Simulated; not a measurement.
# Rh2NiSnFe3As3Mn3, PBE: a self-consistent calculation at fixed positions

Program: an electronic-structure code (development build), plane waves with its own PAW datasets. The cell is a stack of two films. It was generated, and needn't be a real material.

## Input

Lengths are in Å, energies in eV and positions fractional. Keys for the starting density, mixing and convergence are left out.

```yaml
crystal:
  lattice:
    - [4.025645, 0.005168, 0.034552]
    - [0.008129, 6.349322, 0.004193]
    - [0.072977, 0.00563, 8.608271]
  atoms:
    - { symbol: Rh, position: [0.174946, 0.663369, 0.161044] }
    - { symbol: Rh, position: [0.180477, 0.143926, 0.132783] }
    - { symbol: Ni, position: [0.669641, 0.416586, 0.151579] }
    - { symbol: Sn, position: [0.632357, 0.944039, 0.15175] }
    - { symbol: Fe, position: [0.512331, 0.59503, 0.694047] }
    - { symbol: Fe, position: [0.455288, 0.19597, 0.870953] }
    - { symbol: Fe, position: [0.500188, 0.052112, 0.414287] }
    - { symbol: As, position: [0.482743, 0.434924, 0.48729] }
    - { symbol: As, position: [0.547389, 0.934306, 0.670161] }
    - { symbol: As, position: [0.993896, 0.415116, 0.886199] }
    - { symbol: Mn, position: [0.00464, 0.719078, 0.552399] }
    - { symbol: Mn, position: [0.043051, 0.868246, 0.870606] }
    - { symbol: Mn, position: [0.997947, 0.266664, 0.605971] }
kpoints:
  mp_grid: { grid: [5, 3, 2], shift: [0.0, 0.5, 0.0] }
magnetization:
  spin_polarized: false
scf:
  occupations: { method: fermi_dirac }
  lower_state_search: "off"
hamiltonian:
  pseudopotentials: { kind: paw }
  xc: pbe
basis:
  ecutwfc: 420
```

## Result

- Free energy: -64367.0873 eV per cell, -4951.3144 eV per atom (its zero depends on the PAW datasets)
- Energy extrapolated to zero smearing: -64366.6214 eV per cell
- Valence electrons: 204
- k-points at the start of the run: 16
- Spin: not polarised

Electrons near each atom are the smooth valence density's integral over a sphere (radii in Å: Rh 1.40, Ni 1.38, Sn 1.40, Fe 1.40, As 1.40, Mn 1.40). The spheres may overlap, only waves up to 11 Å⁻¹ are summed, and the values aren't ionic charges.

| Atom | Electrons |
|---|---|
| Rh 1 | 16.10 |
| Rh 2 | 16.54 |
| Ni 3 | 17.41 |
| Sn 4 | 12.79 |
| Fe 5 | 16.26 |
| Fe 6 | 15.73 |
| Fe 7 | 15.58 |
| As 8 | 14.44 |
| As 9 | 14.50 |
| As 10 | 14.09 |
| Mn 11 | 14.32 |
| Mn 12 | 14.14 |
| Mn 13 | 14.31 |

Long-wave Fourier components of the smooth valence density, as its integral over the cell times exp(-iG·r), in electrons:

| h k l | d, Å | Re | Im |
|---|---|---|---|
| 0 0 1 | 8.607 | 3.77 | 11.8 |
| 0 1 0 | 6.349 | -1.42 | -10.4 |
| 0 1 1 | 5.113 | -2.16 | -12.3 |
| 0 1 -1 | 5.106 | 8.34 | -5.91 |
| 0 0 2 | 4.304 | -1.16 | -37.0 |
| 1 0 0 | 4.025 | -17.1 | -6.09 |
| 1 0 1 | 3.670 | 17.1 | -0.58 |
| 1 0 -1 | 3.623 | 18.5 | -12.5 |
| 0 1 2 | 3.564 | 10.6 | 2.99 |
| 0 1 -2 | 3.560 | -16.1 | -24.6 |
| 1 1 0 | 3.404 | -7.76 | 6.45 |
| 1 -1 0 | 3.396 | -11.6 | -18.6 |
| 1 1 1 | 3.182 | 6.19 | -9.72 |
| 0 2 0 | 3.175 | 7.95 | 4.33 |

This state isn't known to be the ground state.
